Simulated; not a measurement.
# Br6Cr2Cs2, PBE: a self-consistent calculation at fixed positions

Program: an electronic-structure code (development build), plane waves with its own PAW datasets. The cell is strained, with displaced atoms. It was generated, and needn't be a real material.

## Input

Lengths are in Å, energies in eV and positions fractional. Keys for the starting density, mixing and convergence are left out.

```yaml
crystal:
  lattice:
    - [3.620531, 6.377535, 0.006437]
    - [-3.752829, 6.453917, -0.244525]
    - [0.215177, -0.117859, 6.458486]
  atoms:
    - { symbol: Br, position: [0.164712, 0.686638, 0.265287] }
    - { symbol: Br, position: [0.302978, 0.846422, 0.75708] }
    - { symbol: Br, position: [0.192042, 0.150545, 0.29018] }
    - { symbol: Br, position: [0.861869, 0.299158, 0.807471] }
    - { symbol: Br, position: [0.701317, 0.126781, 0.270548] }
    - { symbol: Br, position: [0.85633, 0.78078, 0.787644] }
    - { symbol: Cr, position: [0.018753, 0.984147, 0.954045] }
    - { symbol: Cr, position: [0.985393, 0.985265, 0.518678] }
    - { symbol: Cs, position: [0.366983, 0.30796, 0.740878] }
    - { symbol: Cs, position: [0.701874, 0.671463, 0.259114] }
kpoints:
  mp_grid: { grid: [3, 3, 3], shift: [0.0, 0.5, 0.5] }
magnetization:
  spin_polarized: false
scf:
  occupations: { method: fermi_dirac, width: 0.0202 }
  lower_state_search: "off"
hamiltonian:
  pseudopotentials: { kind: paw }
  xc: pbe
basis:
  ecutwfc: 420
```

## Result

- Free energy: -34802.9661 eV per cell, -3480.2966 eV per atom (its zero depends on the PAW datasets)
- Energy extrapolated to zero smearing: -34802.9496 eV per cell
- Valence electrons: 88
- k-points at the start of the run: 14
- Spin: not polarised

Electrons near each atom are the smooth valence density's integral over a sphere (radii in Å: Br 1.40, Cr 1.40, Cs 1.40). The spheres may overlap, only waves up to 11 Å⁻¹ are summed, and the values aren't ionic charges.

| Atom | Electrons |
|---|---|
| Br 1 | 6.13 |
| Br 2 | 6.30 |
| Br 3 | 6.05 |
| Br 4 | 6.20 |
| Br 5 | 6.13 |
| Br 6 | 6.10 |
| Cr 7 | 13.51 |
| Cr 8 | 13.16 |
| Cs 9 | 6.69 |
| Cs 10 | 6.70 |

Long-wave Fourier components of the smooth valence density, as its integral over the cell times exp(-iG·r), in electrons:

| h k l | d, Å | Re | Im |
|---|---|---|---|
| 0 0 1 | 6.444 | -0.34 | 4.67 |
| 0 1 0 | 6.436 | 27.3 | 3.45 |
| 1 1 0 | 6.412 | 22.8 | 3.04 |
| 1 0 0 | 6.332 | 27.2 | -0.30 |
| 0 1 -1 | 4.738 | -3.67 | -2.58 |
| 1 1 -1 | 4.629 | 1.10 | -8.69 |
| 1 0 1 | 4.609 | 3.96 | 4.78 |
| 1 1 1 | 4.466 | 0.01 | 2.56 |
| 1 0 -1 | 4.429 | -1.64 | -3.68 |
| 0 1 1 | 4.389 | 0.84 | 4.03 |
| 1 2 0 | 3.727 | 21.6 | 2.04 |
| 1 -1 0 | 3.680 | 21.2 | -5.70 |
| 2 1 0 | 3.666 | 20.6 | -2.23 |
| 1 2 -1 | 3.321 | -3.37 | -7.69 |

This state isn't known to be the ground state.
